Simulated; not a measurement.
# N4Cl4Sr8, PBE: a self-consistent calculation at fixed positions

Program: an electronic-structure code (development build), plane waves with its own PAW datasets. The cell is strained, with displaced atoms. It was generated, and needn't be a real material.

## Input

Lengths are in Å, energies in eV and positions fractional. Keys for the starting density, mixing and convergence are left out.

```yaml
crystal:
  lattice:
    - [3.819006, 6.740083, -0.045718]
    - [-3.87448, 6.77211, -0.033516]
    - [1.907819, 1.077035, 6.966524]
  atoms:
    - { symbol: "N", position: [0.983523, 0.249716, 0.514169] }
    - { symbol: "N", position: [0.000209, 0.750908, 0.496488] }
    - { symbol: "N", position: [0.512683, 0.235677, 0.504614] }
    - { symbol: "N", position: [0.506931, 0.742965, 0.485432] }
    - { symbol: Cl, position: [0.010873, 0.981785, 0.9937] }
    - { symbol: Cl, position: [0.013479, 0.511405, 0.98922] }
    - { symbol: Cl, position: [0.500215, 0.99721, 0.023927] }
    - { symbol: Cl, position: [0.492901, 0.500449, 0.996129] }
    - { symbol: Sr, position: [0.271815, 0.081652, 0.67913] }
    - { symbol: Sr, position: [0.249979, 0.651233, 0.714155] }
    - { symbol: Sr, position: [0.77348, 0.102137, 0.702555] }
    - { symbol: Sr, position: [0.791796, 0.613851, 0.672557] }
    - { symbol: Sr, position: [0.24316, 0.375183, 0.29643] }
    - { symbol: Sr, position: [0.218684, 0.891923, 0.290396] }
    - { symbol: Sr, position: [0.728824, 0.37936, 0.321551] }
    - { symbol: Sr, position: [0.722929, 0.896471, 0.307681] }
kpoints:
  mp_grid: { grid: [3, 3, 3], shift: [0.0, 0.0, 0.5] }
magnetization:
  spin_polarized: false
scf:
  occupations: { method: fermi_dirac }
  lower_state_search: "off"
hamiltonian:
  pseudopotentials: { kind: paw }
  xc: pbe
basis:
  ecutwfc: 420
```

## Result

- Free energy: -34229.4082 eV per cell, -2139.3380 eV per atom (its zero depends on the PAW datasets)
- Energy extrapolated to zero smearing: -34229.4081 eV per cell
- Valence electrons: 128
- k-points at the start of the run: 14
- Spin: not polarised

Electrons near each atom are the smooth valence density's integral over a sphere (radii in Å: N 1.02, Cl 1.28, Sr 1.40). The spheres may overlap, only waves up to 11 Å⁻¹ are summed, and the values aren't ionic charges.

| Atom | Electrons |
|---|---|
| N 1 | 4.70 |
| N 2 | 4.71 |
| N 3 | 4.66 |
| N 4 | 4.71 |
| Cl 5 | 6.31 |
| Cl 6 | 6.25 |
| Cl 7 | 6.28 |
| Cl 8 | 6.26 |
| Sr 9 | 8.17 |
| Sr 10 | 8.14 |
| Sr 11 | 8.16 |
| Sr 12 | 8.17 |
| Sr 13 | 8.10 |
| Sr 14 | 8.13 |
| Sr 15 | 8.17 |
| Sr 16 | 8.19 |

Long-wave Fourier components of the smooth valence density, as its integral over the cell times exp(-iG·r), in electrons:

| h k l | d, Å | Re | Im |
|---|---|---|---|
| 0 0 1 | 6.976 | -18.1 | -0.46 |
| 1 1 0 | 6.682 | 1.90 | 1.64 |
| 0 1 0 | 6.622 | 4.04 | 3.08 |
| 1 0 0 | 6.364 | 1.58 | -0.35 |
| 1 0 1 | 5.598 | -0.47 | -0.58 |
| 0 1 -1 | 5.243 | 1.33 | 1.40 |
| 1 1 1 | 5.227 | 1.44 | 5.07 |
| 1 1 -1 | 4.504 | 0.60 | 1.19 |
| 0 1 1 | 4.457 | -3.09 | 1.22 |
| 1 0 -1 | 4.132 | -0.21 | -7.76 |
| 1 2 0 | 3.901 | 0.55 | -0.50 |
| 2 1 0 | 3.743 | -0.55 | -1.23 |
| 2 1 1 | 3.720 | 1.29 | -2.94 |
| 1 -1 0 | 3.711 | -3.14 | -3.00 |

This state isn't known to be the ground state.
